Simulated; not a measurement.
# Ho2, LDA: a self-consistent calculation at fixed positions

Program: an electronic-structure code (development build), plane waves with its own PAW datasets. The cell is a known structure type with other elements put in, then strained and with its atoms displaced. It was generated, and needn't be a real material.

## Input

Lengths are in Å, energies in eV and positions fractional. Keys for the starting density, mixing and convergence are left out.

```yaml
crystal:
  lattice:
    - [3.673689, 0.008451, -0.004587]
    - [-1.829526, 3.168208, 0.003938]
    - [-0.007281, 0.003015, 5.828582]
  atoms:
    - { symbol: Ho, position: [0.255335, 0.689127, 0.208235] }
    - { symbol: Ho, position: [0.673785, 0.367042, 0.74004] }
kpoints:
  mp_grid: { grid: [6, 6, 3], shift: [0.5, 0.0, 0.5] }
magnetization:
  spin_polarized: false
scf:
  occupations: { method: fermi_dirac }
  lower_state_search: "off"
hamiltonian:
  pseudopotentials: { kind: paw }
  xc: lda
basis:
  ecutwfc: 420
```

## Result

- Free energy: -22195.3890 eV per cell, -11097.6945 eV per atom (its zero depends on the PAW datasets)
- Energy extrapolated to zero smearing: -22194.7122 eV per cell
- Valence electrons: 42
- k-points at the start of the run: 54
- Spin: not polarised

Electrons near each atom are the smooth valence density's integral over a sphere (radii in Å: Ho 1.40). The spheres may overlap, only waves up to 11 Å⁻¹ are summed, and the values aren't ionic charges.

| Atom | Electrons |
|---|---|
| Ho 1 | 18.96 |
| Ho 2 | 18.96 |

Long-wave Fourier components of the smooth valence density, as its integral over the cell times exp(-iG·r), in electrons:

| h k l | d, Å | Re | Im |
|---|---|---|---|
| 0 0 1 | 5.829 | 3.63 | 0.59 |
| 1 0 0 | 3.186 | -6.94 | -1.57 |
| 1 -1 0 | 3.173 | -17.7 | -7.48 |
| 0 1 0 | 3.172 | -14.7 | 2.61 |
| 0 0 2 | 2.914 | -24.7 | -8.32 |
| 1 0 -1 | 2.797 | 24.2 | 1.46 |
| 1 0 1 | 2.793 | -23.6 | -9.59 |
| 1 -1 -1 | 2.790 | -19.9 | -4.80 |
| 0 1 1 | 2.788 | 20.4 | -0.28 |
| 0 1 -1 | 2.785 | -21.8 | 7.69 |
| 1 -1 1 | 2.784 | 14.3 | 9.01 |
| 1 0 -2 | 2.152 | 9.04 | -0.93 |
| 1 -1 -2 | 2.149 | 10.9 | 0.81 |
| 1 0 2 | 2.148 | 1.02 | 0.62 |

This state isn't known to be the ground state.
